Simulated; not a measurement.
# Sc2Cd6, a composed functional: a self-consistent calculation at fixed positions

Program: an electronic-structure code (development build), plane waves with its own PAW datasets. The cell matches entry 1525206 of the Crystallography Open Database, at 0.974 times its volume per atom.

## Input

Lengths are in Å, energies in eV and positions fractional. Keys for the starting density, mixing and convergence are left out.

```yaml
crystal:
  lattice:
    - [3.137412, 5.434155, 0.0]
    - [-3.137412, 5.434155, 0.0]
    - [0.0, 0.0, 4.810698]
  atoms:
    - { symbol: Sc, position: [0.3333, 0.3334, 0.25] }
    - { symbol: Sc, position: [0.6666, 0.6667, 0.75] }
    - { symbol: Cd, position: [0.833, 0.833, 0.25] }
    - { symbol: Cd, position: [0.167, 0.666, 0.75] }
    - { symbol: Cd, position: [0.334, 0.833, 0.25] }
    - { symbol: Cd, position: [0.167, 0.167, 0.75] }
    - { symbol: Cd, position: [0.833, 0.334, 0.25] }
    - { symbol: Cd, position: [0.666, 0.167, 0.75] }
kpoints:
  mp_grid: { grid: [4, 4, 4], shift: [0.0, 0.0, 0.5] }
magnetization:
  spin_polarized: false
scf:
  occupations: { method: fermi_dirac }
  lower_state_search: "off"
hamiltonian:
  pseudopotentials: { kind: paw }
  xc: { exchange: slater, correlation: pbe }
basis:
  ecutwfc: 420
```

## Result

- Free energy: -52517.4707 eV per cell, -6564.6838 eV per atom (its zero depends on the PAW datasets)
- Energy extrapolated to zero smearing: -52517.3732 eV per cell
- Valence electrons: 142
- k-points at the start of the run: 14
- Spin: not polarised

Electrons near each atom are the smooth valence density's integral over a sphere (radii in Å: Sc 1.40, Cd 1.40). The spheres may overlap, only waves up to 11 Å⁻¹ are summed, and the values aren't ionic charges.

| Atom | Electrons |
|---|---|
| Sc 1 | 9.47 |
| Sc 2 | 9.47 |
| Cd 3 | 18.81 |
| Cd 4 | 18.81 |
| Cd 5 | 18.81 |
| Cd 6 | 18.81 |
| Cd 7 | 18.81 |
| Cd 8 | 18.81 |

Long-wave Fourier components of the smooth valence density, as its integral over the cell times exp(-iG·r), in electrons:

| h k l | d, Å | Re | Im |
|---|---|---|---|
| 0 1 0 | 5.434 | 8.22 | 0.00 |
| 1 0 0 | 5.434 | 8.22 | 0.00 |
| 1 1 0 | 5.434 | 8.23 | 0.00 |
| 0 1 1 | 3.602 | 13.6 | 0.00 |
| 0 1 -1 | 3.602 | -13.6 | 0.00 |
| 1 0 1 | 3.602 | 13.6 | 0.00 |
| 1 0 -1 | 3.602 | -13.6 | 0.00 |
| 1 1 1 | 3.602 | -13.6 | 0.00 |
| 1 1 -1 | 3.602 | 13.6 | 0.00 |
| 1 -1 0 | 3.137 | -14.8 | 0.01 |
| 1 2 0 | 3.137 | -14.8 | 0.00 |
| 2 1 0 | 3.137 | -14.8 | 0.00 |
| 0 2 0 | 2.717 | -43.0 | 0.00 |
| 2 0 0 | 2.717 | -43.0 | 0.00 |

This state isn't known to be the ground state.
